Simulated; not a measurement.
# FLi2Nb, HSE06: a self-consistent calculation at fixed positions

Program: an electronic-structure code (development build), plane waves with its own PAW datasets. The system is an isolated atom, molecule or cluster in a periodic box.

## Input

Lengths are in Å, energies in eV and positions fractional. Keys for the starting density, mixing and convergence are left out.

```yaml
crystal:
  lattice:
    - [12.024522, 0.0, 0.0]
    - [0.0, 12.024522, 0.0]
    - [0.0, 0.0, 12.024522]
  atoms:
    - { symbol: F, position: [0.5, 0.5, 0.5] }
    - { symbol: Li, position: [0.639533433, 0.501548532, 0.406773906] }
    - { symbol: Li, position: [0.431574351, 0.62161375, 0.406773906] }
    - { symbol: Nb, position: [0.431595143, 0.381519326, 0.600189039], spin: 1 }
kpoints:
  mp_grid: { grid: [1, 1, 1], shift: [0, 0, 0] }
magnetization:
  spin_polarized: true
scf:
  occupations: { method: fermi_dirac }
hamiltonian:
  pseudopotentials: { kind: paw }
  xc: hse06
basis:
  ecutwfc: 420
```

## Result

- Free energy: -5766.5484 eV per cell, -1441.6371 eV per atom (its zero depends on the PAW datasets)
- Valence electrons: 26
- k-points at the start of the run: 1
- Spin: collinear
- Total spin moment of the cell: about 4.0 μB

Electrons near each atom are the smooth valence density's integral over a sphere (radii in Å: F 0.96, Li 1.40, Nb 1.40). The spheres may overlap, only waves up to 11 Å⁻¹ are summed, and the values aren't ionic charges. The spin moments are the program's own, from other spheres that don't overlap.

| Atom | Electrons | Spin moment, μB |
|---|---|---|
| F 1 | 6.77 | 0.03 |
| Li 2 | 2.40 | -0.03 |
| Li 3 | 2.40 | -0.03 |
| Nb 4 | 11.30 | 1.62 |

Long-wave Fourier components of the smooth valence density, as its integral over the cell times exp(-iG·r), in electrons:

| h k l | d, Å | Re | Im |
|---|---|---|---|
| 0 0 1 | 12.024 | -21.5 | 4.37 |
| 0 1 0 | 12.024 | -20.8 | -6.59 |
| 1 0 0 | 12.024 | -22.7 | -4.23 |
| 0 1 1 | 8.503 | 23.4 | 2.36 |
| 0 1 -1 | 8.503 | 11.7 | 7.86 |
| 1 0 1 | 8.503 | 22.4 | -0.81 |
| 1 0 -1 | 8.503 | 15.5 | 7.39 |
| 1 1 0 | 8.503 | 15.4 | 8.19 |
| 1 -1 0 | 8.503 | 21.1 | -3.18 |
| 1 1 1 | 6.942 | -21.2 | -5.75 |
| 1 1 -1 | 6.942 | -5.63 | -6.88 |
| 1 -1 1 | 6.942 | -15.4 | 7.27 |
| 1 -1 -1 | 6.942 | -20.1 | -2.31 |
| 0 0 2 | 6.012 | 11.7 | -6.06 |

This state isn't known to be the ground state.
